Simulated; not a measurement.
# F6TiAg, r2SCAN: a self-consistent calculation at fixed positions

Program: an electronic-structure code (development build), plane waves with its own PAW datasets. The cell matches entry 1509334 of the Crystallography Open Database, at 0.977 times its volume per atom.

## Input

Lengths are in Å, energies in eV and positions fractional. Keys for the starting density, mixing and convergence are left out.

```yaml
crystal:
  lattice:
    - [5.1192269, 0.0, 0.0]
    - [-2.44079976, 4.5010108, 0.0]
    - [-0.12478612, -2.97334817, 4.7793638]
  atoms:
    - { symbol: F, position: [0.5802, 0.4397, 0.7236] }
    - { symbol: F, position: [0.4198, 0.5603, 0.2764] }
    - { symbol: Ti, position: [0.5, 0.0, 0.5] }
    - { symbol: F, position: [0.2685, 0.8775, 0.7277] }
    - { symbol: F, position: [0.7315, 0.1225, 0.2723] }
    - { symbol: F, position: [0.8632, 0.1258, 0.7329] }
    - { symbol: F, position: [0.1368, 0.8742, 0.2671] }
    - { symbol: Ag, position: [0.0, 0.0, 0.0] }
kpoints:
  mp_grid: { grid: [4, 5, 4], shift: [0.0, 0.0, 0.0] }
magnetization:
  spin_polarized: true
scf:
  occupations: { method: fermi_dirac }
hamiltonian:
  pseudopotentials: { kind: paw }
  xc: r2scan
basis:
  ecutwfc: 500
```

## Result

- Free energy: -14971.4962 eV per cell, -1871.4370 eV per atom (its zero depends on the PAW datasets)
- Energy extrapolated to zero smearing: -14971.4789 eV per cell
- Valence electrons: 73
- k-points at the start of the run: 42
- Spin: collinear
- Total spin moment of the cell: about 1.0 μB

Electrons near each atom are the smooth valence density's integral over a sphere (radii in Å: F 0.96, Ti 1.40, Ag 1.40). The spheres may overlap, only waves up to 11 Å⁻¹ are summed, and the values aren't ionic charges. The spin moments are the program's own, from other spheres that don't overlap.

| Atom | Electrons | Spin moment, μB |
|---|---|---|
| F 1 | 6.76 | 0.01 |
| F 2 | 6.76 | 0.01 |
| Ti 3 | 12.42 | 0.00 |
| F 4 | 6.74 | 0.06 |
| F 5 | 6.74 | 0.06 |
| F 6 | 6.74 | 0.09 |
| F 7 | 6.74 | 0.09 |
| Ag 8 | 17.84 | 0.62 |

Long-wave Fourier components of the smooth valence density, as the integral over the cell of the density times exp(-iG·r), in electrons:

| h k l | d, Å | Re | Im |
|---|---|---|---|
| 0 0 1 | 4.779 | 1.19 | 0.00 |
| 0 1 -1 | 4.287 | 1.26 | 0.00 |
| 1 0 0 | 4.287 | 2.03 | 0.00 |
| 1 -1 0 | 4.219 | 3.61 | 0.00 |
| 0 1 0 | 3.822 | 28.4 | 0.00 |
| 1 0 -1 | 3.821 | 26.6 | 0.00 |
| 1 -1 1 | 3.731 | 27.2 | 0.00 |
| 0 1 -2 | 2.796 | 14.2 | 0.00 |
| 1 0 1 | 2.796 | 16.9 | 0.00 |
| 1 -1 -1 | 2.794 | 14.4 | 0.00 |
| 1 1 -1 | 2.619 | 5.52 | 0.00 |
| 1 -2 1 | 2.559 | 3.42 | 0.00 |
| 2 -1 0 | 2.559 | 2.13 | 0.00 |
| 0 1 1 | 2.425 | 8.06 | 0.00 |

This state isn't known to be the ground state.
